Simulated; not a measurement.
# Ni3Lu, r2SCAN: a self-consistent calculation at fixed positions

Program: an electronic-structure code (development build), plane waves with its own PAW datasets. The cell is a known structure type with other elements put in, at an estimated volume. It was generated, and needn't be a real material.

## Input

Lengths are in Å, energies in eV and positions fractional. Keys for the starting density, mixing and convergence are left out.

```yaml
crystal:
  lattice:
    - [3.767305, 0.0, 0.0]
    - [0.0, 3.767305, 0.0]
    - [0.0, 0.0, 3.767305]
  atoms:
    - { symbol: Ni, position: [0.0, 0.5, 0.5] }
    - { symbol: Ni, position: [0.5, 0.0, 0.5] }
    - { symbol: Ni, position: [0.5, 0.5, 0.0] }
    - { symbol: Lu, position: [0.0, 0.0, 0.0] }
kpoints:
  mp_grid: { grid: [5, 5, 5], shift: [0.0, 0.0, 0.0] }
magnetization:
  spin_polarized: false
scf:
  occupations: { method: fermi_dirac, width: 0.0144 }
  lower_state_search: "off"
hamiltonian:
  pseudopotentials: { kind: paw }
  xc: r2scan
basis:
  ecutwfc: 500
```

## Result

- Free energy: -32280.6997 eV per cell, -8070.1749 eV per atom (its zero depends on the PAW datasets)
- Energy extrapolated to zero smearing: -32280.6981 eV per cell
- Valence electrons: 79
- k-points at the start of the run: 10
- Spin: not polarised

Electrons near each atom are the smooth valence density's integral over a sphere (radii in Å: Ni 1.38, Lu 1.40). The spheres may overlap, only waves up to 11 Å⁻¹ are summed, and the values aren't ionic charges.

| Atom | Electrons |
|---|---|
| Ni 1 | 17.81 |
| Ni 2 | 17.81 |
| Ni 3 | 17.81 |
| Lu 4 | 23.36 |

Long-wave Fourier components of the smooth valence density, as its integral over the cell times exp(-iG·r), in electrons:

| h k l | d, Å | Re | Im |
|---|---|---|---|
| 0 0 1 | 3.767 | 4.37 | 0.00 |
| 0 1 0 | 3.767 | 4.37 | 0.00 |
| 1 0 0 | 3.767 | 4.37 | 0.00 |
| 0 1 1 | 2.664 | 3.16 | 0.00 |
| 0 1 -1 | 2.664 | 3.16 | 0.00 |
| 1 0 1 | 2.664 | 3.16 | 0.00 |
| 1 0 -1 | 2.664 | 3.16 | 0.00 |
| 1 1 0 | 2.664 | 3.16 | 0.00 |
| 1 -1 0 | 2.664 | 3.16 | 0.00 |
| 1 1 1 | 2.175 | 47.2 | 0.00 |
| 1 1 -1 | 2.175 | 47.2 | 0.00 |
| 1 -1 1 | 2.175 | 47.2 | 0.00 |
| 1 -1 -1 | 2.175 | 47.2 | 0.00 |
| 0 0 2 | 1.884 | 41.6 | 0.00 |

This state isn't known to be the ground state.
